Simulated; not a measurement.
# Li2PbSiS4, PBE: a self-consistent calculation at fixed positions

Program: an electronic-structure code (development build), plane waves with its own PAW datasets. The cell is strained, with displaced atoms. It was generated, and needn't be a real material.

## Input

Lengths are in Å, energies in eV and positions fractional. Keys for the starting density, mixing and convergence are left out.

```yaml
crystal:
  lattice:
    - [-3.214988, 3.263131, 3.862177]
    - [3.223279, -3.262177, 3.868308]
    - [3.14085, 3.18804, -3.86138]
  atoms:
    - { symbol: Li, position: [0.730412, 0.223216, 0.489692] }
    - { symbol: Li, position: [0.248829, 0.70661, 0.454373] }
    - { symbol: Pb, position: [0.520509, 0.510837, 0.030533] }
    - { symbol: Si, position: [0.999748, 0.99575, 0.005618] }
    - { symbol: S, position: [0.349822, 0.371549, 0.385698] }
    - { symbol: S, position: [0.631382, 0.003553, 0.978415] }
    - { symbol: S, position: [0.971522, 0.921466, 0.596139] }
    - { symbol: S, position: [0.008262, 0.63464, 0.949123] }
kpoints:
  mp_grid: { grid: [4, 4, 4], shift: [0.5, 0.0, 0.5] }
magnetization:
  spin_polarized: false
scf:
  occupations: { method: methfessel_paxton, width: 0.0328 }
  lower_state_search: "off"
hamiltonian:
  pseudopotentials: { kind: paw }
  xc: pbe
basis:
  ecutwfc: 420
```

## Result

- Free energy: -16566.8427 eV per cell, -2070.8553 eV per atom (its zero depends on the PAW datasets)
- Energy extrapolated to zero smearing: -16566.8427 eV per cell
- Valence electrons: 48
- k-points at the start of the run: 32
- Spin: not polarised

Electrons near each atom are the smooth valence density's integral over a sphere (radii in Å: Li 1.40, Pb 1.40, Si 1.40, S 1.32). The spheres may overlap, only waves up to 11 Å⁻¹ are summed, and the values aren't ionic charges.

| Atom | Electrons |
|---|---|
| Li 1 | 2.81 |
| Li 2 | 3.10 |
| Pb 3 | 11.81 |
| Si 4 | 4.04 |
| S 5 | 5.45 |
| S 6 | 5.42 |
| S 7 | 5.42 |
| S 8 | 5.50 |

Long-wave Fourier components of the smooth valence density, as its integral over the cell times exp(-iG·r), in electrons:

| h k l | d, Å | Re | Im |
|---|---|---|---|
| 1 0 0 | 4.953 | -5.17 | 1.56 |
| 0 1 -1 | 4.952 | -3.31 | -1.38 |
| 0 1 0 | 4.918 | -6.15 | 2.89 |
| 1 0 -1 | 4.907 | -4.70 | -0.76 |
| 1 -1 0 | 4.583 | 10.3 | -0.69 |
| 0 0 1 | 4.478 | 9.17 | -1.24 |
| 1 1 -1 | 3.865 | 0.36 | -0.54 |
| 1 -1 1 | 3.225 | 5.30 | -2.69 |
| 1 -1 -1 | 3.181 | 2.84 | 1.57 |
| 0 2 -1 | 2.957 | 11.7 | -6.01 |
| 2 0 -1 | 2.953 | 11.2 | -8.80 |
| 1 1 0 | 2.929 | 9.83 | 7.82 |
| 1 1 -2 | 2.924 | 12.1 | 9.22 |
| 1 -2 1 | 2.719 | -6.90 | 6.89 |

This state isn't known to be the ground state.
